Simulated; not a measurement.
# Cu2Bi4S8K2, r2SCAN: a self-consistent calculation at fixed positions

Program: an electronic-structure code (development build), plane waves with its own PAW datasets. The cell is strained, with displaced atoms. It was generated, and needn't be a real material.

## Input

Lengths are in Å, energies in eV and positions fractional. Keys for the starting density, mixing and convergence are left out.

```yaml
crystal:
  lattice:
    - [4.015302, -5.9e-05, -0.001953]
    - [2.007752, -6.869075, 0.002175]
    - [0.006916, 0.006527, -14.188374]
  atoms:
    - { symbol: Cu, position: [0.155191, 0.703189, 0.522519] }
    - { symbol: Cu, position: [0.86737, 0.285399, 0.0205] }
    - { symbol: Bi, position: [0.387, 0.226907, 0.822756] }
    - { symbol: Bi, position: [0.612118, 0.776067, 0.324387] }
    - { symbol: S, position: [0.250582, 0.486815, 0.365358] }
    - { symbol: S, position: [0.734004, 0.514857, 0.869521] }
    - { symbol: S, position: [0.255156, 0.465833, 0.639829] }
    - { symbol: S, position: [0.728929, 0.528423, 0.13713] }
    - { symbol: Bi, position: [0.645487, 0.689029, 0.707641] }
    - { symbol: Bi, position: [0.345432, 0.310748, 0.206619] }
    - { symbol: S, position: [0.002142, 0.973173, 0.773594] }
    - { symbol: S, position: [0.985004, 0.039794, 0.275188] }
    - { symbol: K, position: [0.114513, 0.766709, 0.994034] }
    - { symbol: K, position: [0.889382, 0.223502, 0.49872] }
    - { symbol: S, position: [0.435352, 0.129712, 0.999396] }
    - { symbol: S, position: [0.566943, 0.865159, 0.494185] }
kpoints:
  mp_grid: { grid: [5, 3, 2], shift: [0.5, 0.5, 0.5] }
magnetization:
  spin_polarized: false
scf:
  occupations: { method: gaussian, width: 0.0993 }
  lower_state_search: "off"
hamiltonian:
  pseudopotentials: { kind: paw }
  xc: r2scan
basis:
  ecutwfc: 500
```

## Result

- Free energy: -73248.2967 eV per cell, -4578.0185 eV per atom (its zero depends on the PAW datasets)
- Energy extrapolated to zero smearing: -73248.2967 eV per cell
- Valence electrons: 164
- k-points at the start of the run: 15
- Spin: not polarised

Electrons near each atom are the smooth valence density's integral over a sphere (radii in Å: Cu 1.40, Bi 1.40, S 1.32, K 1.40). The spheres may overlap, only waves up to 11 Å⁻¹ are summed, and the values aren't ionic charges.

| Atom | Electrons |
|---|---|
| Cu 1 | 18.58 |
| Cu 2 | 18.63 |
| Bi 3 | 12.64 |
| Bi 4 | 12.67 |
| S 5 | 5.35 |
| S 6 | 5.34 |
| S 7 | 5.36 |
| S 8 | 5.37 |
| Bi 9 | 12.67 |
| Bi 10 | 12.69 |
| S 11 | 5.30 |
| S 12 | 5.29 |
| K 13 | 7.84 |
| K 14 | 7.84 |
| S 15 | 5.43 |
| S 16 | 5.46 |

Long-wave Fourier components of the smooth valence density, as its integral over the cell times exp(-iG·r), in electrons:

| h k l | d, Å | Re | Im |
|---|---|---|---|
| 0 0 1 | 14.188 | 0.13 | 0.34 |
| 0 0 2 | 7.094 | 10.1 | 2.25 |
| 0 1 0 | 6.869 | -16.0 | -0.74 |
| 0 1 -1 | 6.185 | 6.78 | -40.8 |
| 0 1 1 | 6.180 | -5.76 | -41.6 |
| 0 1 -2 | 4.937 | -0.72 | -11.9 |
| 0 1 2 | 4.933 | -1.93 | 12.4 |
| 0 0 3 | 4.729 | 0.60 | 0.30 |
| 0 1 -3 | 3.897 | 2.88 | 8.64 |
| 0 1 3 | 3.894 | -1.38 | 6.88 |
| 1 1 0 | 3.854 | 2.72 | -0.87 |
| 1 0 0 | 3.854 | 2.43 | -1.58 |
| 1 0 1 | 3.720 | 1.73 | 13.4 |
| 1 1 1 | 3.720 | -1.13 | -12.8 |

This state isn't known to be the ground state.
